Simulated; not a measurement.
# Ce4Co2Si6, PBE: a self-consistent calculation at fixed positions

Program: an electronic-structure code (development build), plane waves with its own PAW datasets. The cell is strained, with displaced atoms. It was generated, and needn't be a real material.

## Input

Lengths are in Å, energies in eV and positions fractional. Keys for the starting density, mixing and convergence are left out.

```yaml
crystal:
  lattice:
    - [8.001197, 0.039961, 0.107682]
    - [-3.965991, 6.955108, -2.9e-05]
    - [0.055768, 0.03218, 4.221175]
  atoms:
    - { symbol: Ce, position: [0.990433, 0.003556, 0.914887] }
    - { symbol: Ce, position: [0.516693, 0.991578, 0.933506] }
    - { symbol: Ce, position: [0.489073, 0.479049, 0.964366] }
    - { symbol: Ce, position: [0.001755, 0.519242, 0.013373] }
    - { symbol: Co, position: [0.364696, 0.69285, 0.439567] }
    - { symbol: Co, position: [0.676373, 0.376929, 0.56575] }
    - { symbol: Si, position: [0.154209, 0.313839, 0.494054] }
    - { symbol: Si, position: [0.822028, 0.174266, 0.560526] }
    - { symbol: Si, position: [0.68535, 0.842726, 0.519014] }
    - { symbol: Si, position: [0.825128, 0.668614, 0.482655] }
    - { symbol: Si, position: [0.146367, 0.778569, 0.511448] }
    - { symbol: Si, position: [0.342868, 0.156532, 0.514032] }
kpoints:
  mp_grid: { grid: [3, 3, 4], shift: [0.0, 0.5, 0.0] }
magnetization:
  spin_polarized: false
scf:
  occupations: { method: fermi_dirac }
  lower_state_search: "off"
hamiltonian:
  pseudopotentials: { kind: paw }
  xc: pbe
basis:
  ecutwfc: 420
```

## Result

- Free energy: -40375.4181 eV per cell, -3364.6182 eV per atom (its zero depends on the PAW datasets)
- Energy extrapolated to zero smearing: -40375.1028 eV per cell
- Valence electrons: 106
- k-points at the start of the run: 19
- Spin: not polarised

Electrons near each atom are the smooth valence density's integral over a sphere (radii in Å: Ce 1.40, Co 1.39, Si 1.40). The spheres may overlap, only waves up to 11 Å⁻¹ are summed, and the values aren't ionic charges.

| Atom | Electrons |
|---|---|
| Ce 1 | 9.47 |
| Ce 2 | 9.43 |
| Ce 3 | 9.40 |
| Ce 4 | 9.41 |
| Co 5 | 16.86 |
| Co 6 | 17.08 |
| Si 7 | 3.53 |
| Si 8 | 3.73 |
| Si 9 | 3.90 |
| Si 10 | 4.09 |
| Si 11 | 3.73 |
| Si 12 | 3.46 |

Long-wave Fourier components of the smooth valence density, as its integral over the cell times exp(-iG·r), in electrons:

| h k l | d, Å | Re | Im |
|---|---|---|---|
| 0 1 0 | 6.974 | -14.2 | 4.18 |
| 1 0 0 | 6.968 | -14.1 | 3.97 |
| 1 -1 0 | 6.910 | -9.88 | -0.52 |
| 0 0 1 | 4.220 | -12.7 | 9.28 |
| 1 1 0 | 4.037 | 22.6 | -6.05 |
| 1 -2 0 | 4.003 | 23.1 | 14.3 |
| 2 -1 0 | 3.999 | 23.8 | -1.78 |
| 1 0 1 | 3.659 | 2.45 | -1.85 |
| 0 1 1 | 3.635 | 20.4 | 0.00 |
| 1 -1 1 | 3.626 | 16.7 | 3.94 |
| 0 1 -1 | 3.586 | 1.74 | -6.48 |
| 1 -1 -1 | 3.577 | -0.39 | -1.71 |
| 1 0 -1 | 3.561 | 21.7 | -1.38 |
| 0 2 0 | 3.487 | 7.01 | 4.13 |

This state isn't known to be the ground state.
